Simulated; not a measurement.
# ScNi, PBE0: a self-consistent calculation at fixed positions

Program: an electronic-structure code (development build), plane waves with its own PAW datasets. The cell is a known structure type with other elements put in, at an estimated volume. It was generated, and needn't be a real material.

## Input

Lengths are in Å, energies in eV and positions fractional. Keys for the starting density, mixing and convergence are left out.

```yaml
crystal:
  lattice:
    - [3.138068, 0.0, 0.0]
    - [0.0, 3.138068, 0.0]
    - [0.0, 0.0, 3.138068]
  atoms:
    - { symbol: Sc, position: [0.5, 0.5, 0.5] }
    - { symbol: Ni, position: [0.0, 0.0, 0.0], spin: 2.0 }
kpoints:
  mp_grid: { grid: [6, 6, 6], shift: [0, 0, 0] }
magnetization:
  spin_polarized: true
scf:
  occupations: { method: fermi_dirac }
hamiltonian:
  pseudopotentials: { kind: paw }
  xc: pbe0
basis:
  ecutwfc: 420
```

## Result

- Free energy: -7974.9922 eV per cell, -3987.4961 eV per atom (its zero depends on the PAW datasets)
- Energy extrapolated to zero smearing: -7974.9894 eV per cell
- Valence electrons: 29
- k-points at the start of the run: 20
- Spin: collinear
- Total spin moment of the cell: about 0.1 μB

Electrons near each atom are the smooth valence density's integral over a sphere (radii in Å: Sc 1.40, Ni 1.38). The spheres may overlap, only waves up to 11 Å⁻¹ are summed, and the values aren't ionic charges. The spin moments are the program's own, from other spheres that don't overlap.

| Atom | Electrons | Spin moment, μB |
|---|---|---|
| Sc 1 | 9.60 | 0.01 |
| Ni 2 | 17.85 | 0.04 |

Long-wave Fourier components of the smooth valence density, as its integral over the cell times exp(-iG·r), in electrons:

| h k l | d, Å | Re | Im |
|---|---|---|---|
| 0 0 1 | 3.138 | 7.51 | 0.00 |
| 0 1 0 | 3.138 | 7.51 | 0.00 |
| 1 0 0 | 3.138 | 7.51 | 0.00 |
| 0 1 1 | 2.219 | 16.0 | 0.00 |
| 0 1 -1 | 2.219 | 16.0 | 0.00 |
| 1 0 1 | 2.219 | 16.0 | 0.00 |
| 1 0 -1 | 2.219 | 16.0 | 0.00 |
| 1 1 0 | 2.219 | 16.0 | 0.00 |
| 1 -1 0 | 2.219 | 16.0 | 0.00 |
| 1 1 1 | 1.812 | 6.03 | 0.00 |
| 1 1 -1 | 1.812 | 6.03 | 0.00 |
| 1 -1 1 | 1.812 | 6.03 | 0.00 |
| 1 -1 -1 | 1.812 | 6.03 | 0.00 |
| 0 0 2 | 1.569 | 10.9 | 0.00 |

This state isn't known to be the ground state.
